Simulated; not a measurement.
# Hg2S6Ta2, r2SCAN: a self-consistent calculation at fixed positions

Program: an electronic-structure code (development build), plane waves with its own PAW datasets. The cell is a known structure type with other elements put in, at an estimated volume. It was generated, and needn't be a real material.

## Input

Lengths are in Å, energies in eV and positions fractional. Keys for the starting density, mixing and convergence are left out.

```yaml
crystal:
  lattice:
    - [3.451553, 0.0, 0.0]
    - [1.725776, -7.188801, 0.0]
    - [0.0, 0.0, -7.923182]
  atoms:
    - { symbol: Hg, position: [0.998, 0.004, 0.75] }
    - { symbol: Hg, position: [0.002, 0.996, 0.25] }
    - { symbol: S, position: [0.893, 0.214, 0.015] }
    - { symbol: S, position: [0.107, 0.786, 0.515] }
    - { symbol: S, position: [0.675, 0.65, 0.836] }
    - { symbol: S, position: [0.325, 0.35, 0.336] }
    - { symbol: Ta, position: [0.2621, 0.4758, 0.012] }
    - { symbol: Ta, position: [0.7379, 0.5242, 0.512] }
    - { symbol: S, position: [0.668, 0.664, 0.186] }
    - { symbol: S, position: [0.332, 0.336, 0.686] }
kpoints:
  mp_grid: { grid: [5, 3, 3], shift: [0.5, 0.5, 0.5] }
magnetization:
  spin_polarized: false
scf:
  occupations: { method: fermi_dirac }
  lower_state_search: "off"
hamiltonian:
  pseudopotentials: { kind: paw }
  xc: r2scan
basis:
  ecutwfc: 500
```

## Result

- Free energy: -52985.5649 eV per cell, -5298.5565 eV per atom (its zero depends on the PAW datasets)
- Energy extrapolated to zero smearing: -52985.4955 eV per cell
- Valence electrons: 102
- k-points at the start of the run: 16
- Spin: not polarised

Electrons near each atom are the smooth valence density's integral over a sphere (radii in Å: Hg 1.40, S 1.32, Ta 1.40). The spheres may overlap, only waves up to 11 Å⁻¹ are summed, and the values aren't ionic charges.

| Atom | Electrons |
|---|---|
| Hg 1 | 18.56 |
| Hg 2 | 18.56 |
| S 3 | 5.47 |
| S 4 | 5.47 |
| S 5 | 5.41 |
| S 6 | 5.41 |
| Ta 7 | 11.07 |
| Ta 8 | 11.07 |
| S 9 | 5.38 |
| S 10 | 5.38 |

Long-wave Fourier components of the smooth valence density, as its integral over the cell times exp(-iG·r), in electrons:

| h k l | d, Å | Re | Im |
|---|---|---|---|
| 0 1 0 | 7.189 | 4.98 | 0.00 |
| 0 1 1 | 5.324 | 0.65 | -5.00 |
| 0 1 -1 | 5.324 | -0.65 | -5.00 |
| 0 0 2 | 3.962 | -14.8 | -2.68 |
| 0 2 0 | 3.594 | 31.8 | 0.00 |
| 0 1 2 | 3.470 | -37.0 | 1.01 |
| 0 1 -2 | 3.470 | -37.0 | -1.01 |
| 1 0 0 | 3.356 | 25.0 | 0.00 |
| 1 1 0 | 3.356 | 25.0 | 0.00 |
| 0 2 1 | 3.273 | 1.44 | -3.33 |
| 0 2 -1 | 3.273 | -1.44 | -3.33 |
| 1 0 1 | 3.090 | -0.81 | -5.52 |
| 1 0 -1 | 3.090 | 0.81 | -5.52 |
| 1 1 1 | 3.090 | 0.81 | 5.52 |

This state isn't known to be the ground state.
